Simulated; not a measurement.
# Ge2Zr2S2, r2SCAN0: a self-consistent calculation at fixed positions

Program: an electronic-structure code (development build), plane waves with its own PAW datasets. The cell is strained, with displaced atoms. It was generated, and needn't be a real material.

## Input

Lengths are in Å, energies in eV and positions fractional. Keys for the starting density, mixing and convergence are left out.

```yaml
crystal:
  lattice:
    - [3.463932, -0.002154, -0.0408]
    - [-0.002154, 3.479396, 0.029426]
    - [-0.090415, 0.065209, 8.009051]
  atoms:
    - { symbol: Ge, position: [0.009514, 0.992879, 0.012834] }
    - { symbol: Ge, position: [0.519742, 0.522608, 0.006077] }
    - { symbol: Zr, position: [0.002009, 0.504888, 0.288351] }
    - { symbol: Zr, position: [0.484722, 0.020477, 0.722961] }
    - { symbol: S, position: [0.003887, 0.47857, 0.614992] }
    - { symbol: S, position: [0.496605, 0.989474, 0.381739] }
kpoints:
  mp_grid: { grid: [3, 3, 1], shift: [0, 0, 0] }
magnetization:
  spin_polarized: false
scf:
  occupations: { method: fermi_dirac }
hamiltonian:
  pseudopotentials: { kind: paw }
  xc: r2scan0
basis:
  ecutwfc: 500
```

## Result

The hybrid ran on the mesh above. Its free energy and density were then corrected to a 5×5×3 mesh, by adding the change that an r2SCAN run showed between the two meshes.

- Free energy: -18811.1328 eV per cell, -3135.1888 eV per atom (its zero depends on the PAW datasets)
- Valence electrons: 64
- k-points at the start of the run: 5
- Spin: not polarised

Electrons near each atom are the smooth valence density's integral over a sphere (radii in Å: Ge 1.40, Zr 1.40, S 1.32). The spheres may overlap, only waves up to 11 Å⁻¹ are summed, and the values aren't ionic charges.

| Atom | Electrons |
|---|---|
| Ge 1 | 13.49 |
| Ge 2 | 13.49 |
| Zr 3 | 10.16 |
| Zr 4 | 10.07 |
| S 5 | 5.69 |
| S 6 | 5.69 |

Long-wave Fourier components of the smooth valence density, as its integral over the cell times exp(-iG·r), in electrons:

| h k l | d, Å | Re | Im |
|---|---|---|---|
| 0 0 1 | 8.007 | 14.0 | -1.49 |
| 0 0 2 | 4.003 | 8.66 | -1.61 |
| 0 1 0 | 3.479 | 0.05 | 1.05 |
| 1 0 0 | 3.463 | 0.11 | -0.24 |
| 0 1 1 | 3.210 | 2.05 | 10.1 |
| 1 0 -1 | 3.206 | -0.98 | 9.72 |
| 0 1 -1 | 3.172 | -0.96 | -5.77 |
| 1 0 1 | 3.152 | 0.09 | -7.83 |
| 0 0 3 | 2.669 | 25.8 | -3.70 |
| 1 0 -2 | 2.650 | 0.43 | 2.10 |
| 0 1 2 | 2.648 | -0.90 | 1.60 |
| 0 1 -2 | 2.605 | 0.25 | 2.70 |
| 1 0 2 | 2.590 | 0.15 | 0.17 |
| 1 -1 0 | 2.456 | 4.78 | -1.47 |

This state isn't known to be the ground state.
